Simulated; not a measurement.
# NiGeAs3, PBEsol with spin-orbit coupling: a self-consistent calculation at fixed positions

Program: an electronic-structure code (development build), plane waves with its own PAW datasets. The cell is a known structure type with other elements put in, at an estimated volume. It was generated, and needn't be a real material.

## Input

Lengths are in Å, energies in eV and positions fractional. Keys for the starting density, mixing and convergence are left out.

```yaml
crystal:
  lattice:
    - [4.228375, 0.0, 0.0]
    - [0.0, 4.228375, 0.0]
    - [0.0, 0.0, 4.228375]
  atoms:
    - { symbol: Ni, position: [0.0, 0.0, 0.0] }
    - { symbol: Ge, position: [0.5, 0.5, 0.5] }
    - { symbol: As, position: [0.5, 0.0, 0.0] }
    - { symbol: As, position: [0.0, 0.5, 0.0] }
    - { symbol: As, position: [0.0, 0.0, 0.5] }
kpoints:
  mp_grid: { grid: [4, 4, 4], shift: [0.0, 0.0, 0.0] }
magnetization:
  noncollinear: true
  spin_orbit: true
scf:
  occupations: { method: fermi_dirac }
hamiltonian:
  pseudopotentials: { kind: paw_fr }
  xc: pbesol
basis:
  ecutwfc: 420
```

## Result

- Free energy: -24494.0914 eV per cell, -4898.8183 eV per atom (its zero depends on the PAW datasets)
- Energy extrapolated to zero smearing: -24494.0310 eV per cell
- Valence electrons: 77
- k-points at the start of the run: 10
- Spin: spinor wavefunctions, with every site's spin moment under 0.01 μB

Electrons near each atom are the smooth valence density's integral over a sphere (radii in Å: Ni 1.38, Ge 1.40, As 1.40). The spheres may overlap, only waves up to 11 Å⁻¹ are summed, and the values aren't ionic charges.

| Atom | Electrons |
|---|---|
| Ni 1 | 19.60 |
| Ge 2 | 12.78 |
| As 3 | 14.40 |
| As 4 | 14.40 |
| As 5 | 14.40 |

Long-wave Fourier components of the smooth valence density, as its integral over the cell times exp(-iG·r), in electrons:

| h k l | d, Å | Re | Im |
|---|---|---|---|
| 0 0 1 | 4.228 | 16.1 | 0.00 |
| 0 1 0 | 4.228 | 16.1 | 0.00 |
| 1 0 0 | 4.228 | 16.1 | 0.00 |
| 0 1 1 | 2.990 | 13.3 | 0.00 |
| 0 1 -1 | 2.990 | 13.3 | 0.00 |
| 1 0 1 | 2.990 | 13.3 | 0.00 |
| 1 0 -1 | 2.990 | 13.3 | 0.00 |
| 1 1 0 | 2.990 | 13.3 | 0.00 |
| 1 -1 0 | 2.990 | 13.3 | 0.00 |
| 1 1 1 | 2.441 | -22.0 | 0.00 |
| 1 1 -1 | 2.441 | -22.0 | 0.00 |
| 1 -1 1 | 2.441 | -22.0 | 0.00 |
| 1 -1 -1 | 2.441 | -22.0 | 0.00 |
| 0 0 2 | 2.114 | 41.2 | 0.00 |

This state isn't known to be the ground state.
